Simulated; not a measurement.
# AuY2, r2SCAN: a self-consistent calculation at fixed positions

Program: an electronic-structure code (development build), plane waves with its own PAW datasets. The cell is a crystal's, with a point defect. It was generated, and needn't be a real material.

## Input

Lengths are in Å, energies in eV and positions fractional. Keys for the starting density, mixing and convergence are left out.

```yaml
crystal:
  lattice:
    - [3.460153, -0.057731, -3.565899]
    - [0.004582, 3.591479, 0.062313]
    - [3.539309, 0.066895, 3.645055]
  atoms:
    - { symbol: Au, position: [0.998539, 0.026942, 0.000617] }
    - { symbol: "Y", position: [0.002951, 0.505927, 0.504788] }
    - { symbol: "Y", position: [0.490944, 0.496987, 0.997922] }
kpoints:
  mp_grid: { grid: [4, 5, 4], shift: [0.0, 0.0, 0.0] }
magnetization:
  spin_polarized: false
scf:
  occupations: { method: cold, width: 0.2752 }
  lower_state_search: "off"
hamiltonian:
  pseudopotentials: { kind: paw }
  xc: r2scan
basis:
  ecutwfc: 500
```

## Result

- Free energy: -20884.2274 eV per cell, -6961.4091 eV per atom (its zero depends on the PAW datasets)
- Energy extrapolated to zero smearing: -20884.2200 eV per cell
- Valence electrons: 41
- k-points at the start of the run: 42
- Spin: not polarised

Electrons near each atom are the smooth valence density's integral over a sphere (radii in Å: Au 1.40, Y 1.40). The spheres may overlap, only waves up to 11 Å⁻¹ are summed, and the values aren't ionic charges.

| Atom | Electrons |
|---|---|
| Au 1 | 17.96 |
| Y 2 | 8.76 |
| Y 3 | 8.78 |

Long-wave Fourier components of the smooth valence density, as its integral over the cell times exp(-iG·r), in electrons:

| h k l | d, Å | Re | Im |
|---|---|---|---|
| 0 0 1 | 5.077 | 16.0 | 0.29 |
| 1 0 0 | 4.966 | 15.8 | -0.46 |
| 1 0 -1 | 3.603 | 1.11 | -0.17 |
| 0 1 0 | 3.590 | 1.04 | -2.19 |
| 1 0 1 | 3.499 | 1.23 | -0.06 |
| 0 1 1 | 2.967 | 11.3 | -2.51 |
| 1 -1 0 | 2.941 | 11.2 | 2.14 |
| 0 1 -1 | 2.896 | 11.0 | -1.94 |
| 1 1 0 | 2.879 | 11.0 | -1.16 |
| 1 -1 -1 | 2.588 | 18.6 | 2.14 |
| 0 0 2 | 2.539 | 18.2 | -0.21 |
| 1 1 1 | 2.508 | 17.9 | -1.58 |
| 1 -1 1 | 2.503 | 17.8 | 1.85 |
| 1 1 -1 | 2.500 | 17.8 | -1.36 |

This state isn't known to be the ground state.
